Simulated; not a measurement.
# Br4F2I2Pd, r2SCAN: a self-consistent calculation at fixed positions

Program: an electronic-structure code (development build), plane waves with its own PAW datasets. The cell is a known structure type with other elements put in, then strained and with its atoms displaced. It was generated, and needn't be a real material.

## Input

Lengths are in Å, energies in eV and positions fractional. Keys for the starting density, mixing and convergence are left out.

```yaml
crystal:
  lattice:
    - [-3.957843, 3.914262, 4.247471]
    - [3.834587, -3.700139, 3.933013]
    - [3.915317, 3.657613, -4.047895]
  atoms:
    - { symbol: Br, position: [0.216649, 0.222626, 0.429427] }
    - { symbol: Br, position: [0.260096, 0.821914, 0.05671] }
    - { symbol: Br, position: [0.804141, 0.821206, 0.608727] }
    - { symbol: Br, position: [0.823573, 0.199727, 0.014195] }
    - { symbol: F, position: [0.282229, 0.76495, 0.493161] }
    - { symbol: F, position: [0.745331, 0.263738, 0.516169] }
    - { symbol: I, position: [0.372962, 0.335023, 0.022955] }
    - { symbol: I, position: [0.644618, 0.648295, 0.004649] }
    - { symbol: Pd, position: [0.008217, 0.012934, 0.001518] }
kpoints:
  mp_grid: { grid: [3, 3, 4], shift: [0.5, 0.5, 0.0] }
magnetization:
  spin_polarized: false
scf:
  occupations: { method: fermi_dirac }
  lower_state_search: "off"
hamiltonian:
  pseudopotentials: { kind: paw }
  xc: r2scan
basis:
  ecutwfc: 500
```

## Result

- Free energy: -34823.0787 eV per cell, -3869.2310 eV per atom (its zero depends on the PAW datasets)
- Energy extrapolated to zero smearing: -34822.8254 eV per cell
- Valence electrons: 94
- k-points at the start of the run: 19
- Spin: not polarised

Electrons near each atom are the smooth valence density's integral over a sphere (radii in Å: Br 1.40, F 0.96, I 1.40, Pd 1.40). The spheres may overlap, only waves up to 11 Å⁻¹ are summed, and the values aren't ionic charges.

| Atom | Electrons |
|---|---|
| Br 1 | 6.06 |
| Br 2 | 5.96 |
| Br 3 | 6.30 |
| Br 4 | 6.49 |
| F 5 | 6.50 |
| F 6 | 6.50 |
| I 7 | 15.09 |
| I 8 | 15.07 |
| Pd 9 | 18.27 |

Long-wave Fourier components of the smooth valence density, as its integral over the cell times exp(-iG·r), in electrons:

| h k l | d, Å | Re | Im |
|---|---|---|---|
| 1 0 -1 | 5.706 | 7.26 | -1.36 |
| 1 0 0 | 5.701 | 0.39 | -0.42 |
| 0 1 0 | 5.540 | 7.09 | -2.78 |
| 1 -1 0 | 5.439 | 31.5 | -0.12 |
| 0 1 -1 | 5.411 | 5.60 | -2.62 |
| 0 0 1 | 5.385 | 31.1 | -3.37 |
| 1 1 -1 | 4.085 | 10.6 | -2.19 |
| 1 -1 -1 | 3.873 | 37.0 | -0.97 |
| 1 -1 1 | 3.782 | 35.3 | -1.35 |
| 2 0 -1 | 3.362 | 20.4 | -1.00 |
| 1 1 0 | 3.281 | 18.5 | -4.58 |
| 2 -1 -1 | 3.247 | -9.22 | 2.65 |
| 1 1 -2 | 3.228 | 16.1 | -3.55 |
| 2 -1 0 | 3.218 | -3.49 | 4.10 |

This state isn't known to be the ground state.
